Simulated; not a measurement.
# Nd3GaN, PBEsol: a self-consistent calculation at fixed positions

Program: an electronic-structure code (development build), plane waves with its own PAW datasets. The cell matches entry 1523788 of the Crystallography Open Database, at 1.024 times its volume per atom.

## Input

Lengths are in Å, energies in eV and positions fractional. Keys for the starting density, mixing and convergence are left out.

```yaml
crystal:
  lattice:
    - [5.102484, 0.0, 0.0]
    - [0.0, 5.102484, 0.0]
    - [0.0, 0.0, 5.102484]
  atoms:
    - { symbol: Nd, position: [0.0, 0.5, 0.5] }
    - { symbol: Nd, position: [0.5, 0.0, 0.5] }
    - { symbol: Nd, position: [0.5, 0.5, 0.0] }
    - { symbol: Ga, position: [0.5, 0.5, 0.5] }
    - { symbol: "N", position: [0.0, 0.0, 0.0] }
kpoints:
  mp_grid: { grid: [4, 4, 4], shift: [0.5, 0.5, 0.5] }
magnetization:
  spin_polarized: false
scf:
  occupations: { method: fermi_dirac }
  lower_state_search: "off"
hamiltonian:
  pseudopotentials: { kind: paw }
  xc: pbesol
basis:
  ecutwfc: 420
```

## Result

- Free energy: -25818.8336 eV per cell, -5163.7667 eV per atom (its zero depends on the PAW datasets)
- Energy extrapolated to zero smearing: -25818.0125 eV per cell
- Valence electrons: 60
- k-points at the start of the run: 4
- Spin: not polarised

Electrons near each atom are the smooth valence density's integral over a sphere (radii in Å: Nd 1.40, Ga 1.40, N 1.02). The spheres may overlap, only waves up to 11 Å⁻¹ are summed, and the values aren't ionic charges.

| Atom | Electrons |
|---|---|
| Nd 1 | 11.72 |
| Nd 2 | 11.72 |
| Nd 3 | 11.72 |
| Ga 4 | 13.10 |
| N 5 | 4.21 |

Long-wave Fourier components of the smooth valence density, as its integral over the cell times exp(-iG·r), in electrons:

| h k l | d, Å | Re | Im |
|---|---|---|---|
| 0 0 1 | 5.103 | -17.3 | 0.00 |
| 0 1 0 | 5.103 | -17.3 | 0.00 |
| 1 0 0 | 5.103 | -17.3 | 0.00 |
| 0 1 1 | 3.608 | 6.15 | 0.00 |
| 0 1 -1 | 3.608 | 6.15 | 0.00 |
| 1 0 1 | 3.608 | 6.15 | 0.00 |
| 1 0 -1 | 3.608 | 6.15 | 0.00 |
| 1 1 0 | 3.608 | 6.15 | 0.00 |
| 1 -1 0 | 3.608 | 6.15 | 0.00 |
| 1 1 1 | 2.946 | 13.5 | 0.00 |
| 1 1 -1 | 2.946 | 13.5 | 0.00 |
| 1 -1 1 | 2.946 | 13.5 | 0.00 |
| 1 -1 -1 | 2.946 | 13.5 | 0.00 |
| 0 0 2 | 2.551 | 26.5 | 0.00 |

This state isn't known to be the ground state.
